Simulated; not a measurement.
# Sm4Au4Ge4, r2SCAN: a self-consistent calculation at fixed positions

Program: an electronic-structure code (development build), plane waves with its own PAW datasets. The cell is a known structure type with other elements put in, at an estimated volume. It was generated, and needn't be a real material.

## Input

Lengths are in Å, energies in eV and positions fractional. Keys for the starting density, mixing and convergence are left out.

```yaml
crystal:
  lattice:
    - [2.2029059, 3.81554946, 0.0]
    - [6.6087177, -3.81554946, 0.0]
    - [0.0, 0.0, 8.05773816]
  atoms:
    - { symbol: Sm, position: [0.0, 0.0, 0.0096], spin: 5.0 }
    - { symbol: Sm, position: [0.5, 0.5, 0.0096], spin: -5.0 }
    - { symbol: Sm, position: [0.0, 0.0, 0.5096], spin: 5.0 }
    - { symbol: Sm, position: [0.5, 0.5, 0.5096], spin: -5.0 }
    - { symbol: Au, position: [0.0, 0.3333, 0.25] }
    - { symbol: Au, position: [0.5, 0.8333, 0.25] }
    - { symbol: Au, position: [0.49995, 0.16665, 0.75] }
    - { symbol: Au, position: [0.99995, 0.66665, 0.75] }
    - { symbol: Ge, position: [0.0, 0.3333, 0.7773] }
    - { symbol: Ge, position: [0.5, 0.8333, 0.7773] }
    - { symbol: Ge, position: [0.49995, 0.16665, 0.2773] }
    - { symbol: Ge, position: [0.99995, 0.66665, 0.2773] }
kpoints:
  mp_grid: { grid: [4, 3, 3], shift: [0.0, 0.5, 0.5] }
magnetization:
  spin_polarized: true
scf:
  occupations: { method: fermi_dirac, width: 0.0518 }
hamiltonian:
  pseudopotentials: { kind: paw }
  xc: r2scan
basis:
  ecutwfc: 500
```

## Result

- Free energy: -102908.5694 eV per cell, -8575.7141 eV per atom (its zero depends on the PAW datasets)
- Energy extrapolated to zero smearing: -102908.5127 eV per cell
- Valence electrons: 196
- k-points at the start of the run: 19
- Spin: collinear
- Total spin moment of the cell: about 0.0 μB

Electrons near each atom are the smooth valence density's integral over a sphere (radii in Å: Sm 1.40, Au 1.40, Ge 1.40). The spheres may overlap, only waves up to 11 Å⁻¹ are summed, and the values aren't ionic charges. The spin moments are the program's own, from other spheres that don't overlap.

| Atom | Electrons | Spin moment, μB |
|---|---|---|
| Sm 1 | 13.68 | 5.52 |
| Sm 2 | 13.68 | -5.52 |
| Sm 3 | 13.68 | 5.52 |
| Sm 4 | 13.68 | -5.53 |
| Au 5 | 18.06 | 0.00 |
| Au 6 | 18.06 | 0.00 |
| Au 7 | 18.06 | 0.00 |
| Au 8 | 18.06 | 0.00 |
| Ge 9 | 13.16 | 0.01 |
| Ge 10 | 13.16 | -0.01 |
| Ge 11 | 13.16 | -0.02 |
| Ge 12 | 13.16 | 0.02 |

Long-wave Fourier components of the smooth valence density, as its integral over the cell times exp(-iG·r), in electrons:

| h k l | d, Å | Re | Im |
|---|---|---|---|
| 0 0 2 | 4.029 | -56.1 | 9.83 |
| 1 -1 0 | 3.816 | -7.69 | 0.00 |
| 1 1 0 | 3.816 | -7.70 | -0.02 |
| 0 2 0 | 3.816 | -7.69 | -0.02 |
| 1 -1 1 | 3.449 | 9.61 | 6.29 |
| 1 -1 -1 | 3.449 | -9.62 | 6.30 |
| 1 1 1 | 3.449 | -9.63 | -6.30 |
| 1 1 -1 | 3.449 | 9.61 | -6.28 |
| 0 2 1 | 3.449 | 9.61 | 6.29 |
| 0 2 -1 | 3.449 | -9.60 | 6.29 |
| 1 -1 2 | 2.770 | 70.9 | -10.1 |
| 1 -1 -2 | 2.770 | 70.9 | 10.1 |
| 0 2 2 | 2.770 | 70.9 | -10.1 |
| 0 2 -2 | 2.770 | 70.9 | 10.1 |

This state isn't known to be the ground state. An open f shell has many self-consistent states, and a run often ends in a higher one.
